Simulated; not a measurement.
# Yb2F6H6, a composed functional: a self-consistent calculation at fixed positions

Program: an electronic-structure code (development build), plane waves with its own PAW datasets. The cell is a known structure type with other elements put in, at an estimated volume. It was generated, and needn't be a real material.

## Input

Lengths are in Å, energies in eV and positions fractional. Keys for the starting density, mixing and convergence are left out.

```yaml
crystal:
  lattice:
    - [3.194829, 5.533603, 0.0]
    - [-3.194829, 5.533603, 0.0]
    - [0.0, 0.0, 3.657421]
  atoms:
    - { symbol: Yb, position: [0.6667, 0.6666, 0.25] }
    - { symbol: Yb, position: [0.3334, 0.3333, 0.75] }
    - { symbol: F, position: [0.6033, 0.0837, 0.25] }
    - { symbol: F, position: [0.9163, 0.687, 0.75] }
    - { symbol: F, position: [0.313, 0.6033, 0.25] }
    - { symbol: F, position: [0.3967, 0.9163, 0.75] }
    - { symbol: F, position: [0.0837, 0.313, 0.25] }
    - { symbol: F, position: [0.687, 0.3967, 0.75] }
    - { symbol: H, position: [0.7574, 0.083471, 0.25] }
    - { symbol: H, position: [0.916529, 0.840871, 0.75] }
    - { symbol: H, position: [0.159129, 0.7574, 0.25] }
    - { symbol: H, position: [0.2426, 0.916529, 0.75] }
    - { symbol: H, position: [0.083471, 0.159129, 0.25] }
    - { symbol: H, position: [0.840871, 0.2426, 0.75] }
kpoints:
  mp_grid: { grid: [3, 3, 5], shift: [0.0, 0.0, 0.0] }
magnetization:
  spin_polarized: false
scf:
  occupations: { method: tetrahedron }
  lower_state_search: "off"
hamiltonian:
  pseudopotentials: { kind: paw }
  xc: { exchange: rpw86, correlation: lyp }
basis:
  ecutwfc: 420
```

## Result

- Free energy: -32698.5825 eV per cell, -2335.6130 eV per atom (its zero depends on the PAW datasets)
- Valence electrons: 96
- k-points at the start of the run: 15
- Spin: not polarised

Electrons near each atom are the smooth valence density's integral over a sphere (radii in Å: Yb 1.40, F 0.96, H 0.66). The spheres may overlap, only waves up to 11 Å⁻¹ are summed, and the values aren't ionic charges.

| Atom | Electrons |
|---|---|
| Yb 1 | 22.16 |
| Yb 2 | 22.16 |
| F 3 | 6.86 |
| F 4 | 6.86 |
| F 5 | 6.86 |
| F 6 | 6.86 |
| F 7 | 6.86 |
| F 8 | 6.86 |
| H 9 | 0.99 |
| H 10 | 0.99 |
| H 11 | 0.99 |
| H 12 | 0.99 |
| H 13 | 0.99 |
| H 14 | 0.99 |

Long-wave Fourier components of the smooth valence density, as its integral over the cell times exp(-iG·r), in electrons:

| h k l | d, Å | Re | Im |
|---|---|---|---|
| 0 1 0 | 5.534 | -22.4 | -0.01 |
| 1 0 0 | 5.534 | -22.4 | 0.01 |
| 1 1 0 | 5.534 | -22.4 | 0.00 |
| 1 -1 0 | 3.195 | 21.7 | -0.02 |
| 1 2 0 | 3.195 | 21.7 | 0.01 |
| 2 1 0 | 3.195 | 21.7 | -0.01 |
| 0 1 1 | 3.051 | 19.6 | 0.01 |
| 0 1 -1 | 3.051 | -19.6 | -0.01 |
| 1 0 1 | 3.051 | 19.6 | -0.01 |
| 1 0 -1 | 3.051 | -19.6 | 0.01 |
| 1 1 1 | 3.051 | -19.7 | 0.00 |
| 1 1 -1 | 3.051 | 19.7 | 0.00 |
| 0 2 0 | 2.767 | -15.7 | -0.01 |
| 2 0 0 | 2.767 | -15.7 | 0.01 |

This state isn't known to be the ground state.
